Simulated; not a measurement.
# Ru6MnTe8, r2SCAN: a self-consistent calculation at fixed positions

Program: an electronic-structure code (development build), plane waves with its own PAW datasets. The cell is a known structure type with other elements put in, then strained and with its atoms displaced. It was generated, and needn't be a real material.

## Input

Lengths are in Å, energies in eV and positions fractional. Keys for the starting density, mixing and convergence are left out.

```yaml
crystal:
  lattice:
    - [0.062447, 5.757958, 5.576815]
    - [5.907614, -0.05552, 5.694782]
    - [5.71032, 5.678631, 0.141774]
  atoms:
    - { symbol: Ru, position: [0.497861, 0.996819, 0.016205] }
    - { symbol: Ru, position: [0.505533, 0.00609, 0.494761] }
    - { symbol: Ru, position: [0.997815, 0.500792, 0.502442] }
    - { symbol: Ru, position: [0.003019, 0.492444, 0.00557] }
    - { symbol: Ru, position: [0.491446, 0.496592, 0.016489] }
    - { symbol: Ru, position: [0.99327, 0.991578, 0.509433] }
    - { symbol: Mn, position: [0.015791, 0.982717, 0.008062] }
    - { symbol: Te, position: [0.245161, 0.2571, 0.246781] }
    - { symbol: Te, position: [0.750927, 0.761383, 0.740043] }
    - { symbol: Te, position: [0.771221, 0.240606, 0.23051] }
    - { symbol: Te, position: [0.226992, 0.784468, 0.217657] }
    - { symbol: Te, position: [0.215931, 0.794427, 0.766287] }
    - { symbol: Te, position: [0.765461, 0.244139, 0.769644] }
    - { symbol: Te, position: [0.220581, 0.231983, 0.77651] }
    - { symbol: Te, position: [0.752051, 0.762991, 0.240417] }
kpoints:
  mp_grid: { grid: [3, 3, 3], shift: [0.0, 0.5, 0.5] }
magnetization:
  spin_polarized: false
scf:
  occupations: { method: fermi_dirac }
  lower_state_search: "off"
hamiltonian:
  pseudopotentials: { kind: paw }
  xc: r2scan
basis:
  ecutwfc: 500
```

## Result

- Free energy: -95199.1514 eV per cell, -6346.6101 eV per atom (its zero depends on the PAW datasets)
- Energy extrapolated to zero smearing: -95198.7747 eV per cell
- Valence electrons: 239
- k-points at the start of the run: 14
- Spin: not polarised

Electrons near each atom are the smooth valence density's integral over a sphere (radii in Å: Ru 1.40, Mn 1.40, Te 1.40). The spheres may overlap, only waves up to 11 Å⁻¹ are summed, and the values aren't ionic charges.

| Atom | Electrons |
|---|---|
| Ru 1 | 14.91 |
| Ru 2 | 14.89 |
| Ru 3 | 14.89 |
| Ru 4 | 14.91 |
| Ru 5 | 14.87 |
| Ru 6 | 14.95 |
| Mn 7 | 14.78 |
| Te 8 | 14.12 |
| Te 9 | 14.11 |
| Te 10 | 14.11 |
| Te 11 | 14.20 |
| Te 12 | 14.15 |
| Te 13 | 14.08 |
| Te 14 | 14.11 |
| Te 15 | 14.10 |

Long-wave Fourier components of the smooth valence density, as its integral over the cell times exp(-iG·r), in electrons:

| h k l | d, Å | Re | Im |
|---|---|---|---|
| 0 1 0 | 6.716 | 25.1 | 0.24 |
| 1 1 1 | 6.633 | 23.2 | -1.25 |
| 1 0 0 | 6.531 | 25.1 | -0.76 |
| 0 0 1 | 6.413 | 23.8 | -3.47 |
| 0 1 1 | 5.772 | -13.0 | 1.16 |
| 1 0 1 | 5.745 | -13.1 | -1.45 |
| 1 1 0 | 5.561 | -13.4 | -2.61 |
| 1 -1 0 | 4.121 | -9.86 | -4.20 |
| 1 2 1 | 4.100 | -10.5 | -1.78 |
| 1 1 2 | 4.025 | -10.0 | 1.53 |
| 2 1 1 | 4.005 | -10.4 | -5.54 |
| 0 1 -1 | 3.986 | -10.3 | -3.29 |
| 1 0 -1 | 3.916 | -9.70 | -10.8 |
| 0 2 1 | 3.534 | 5.69 | 3.12 |

This state isn't known to be the ground state.
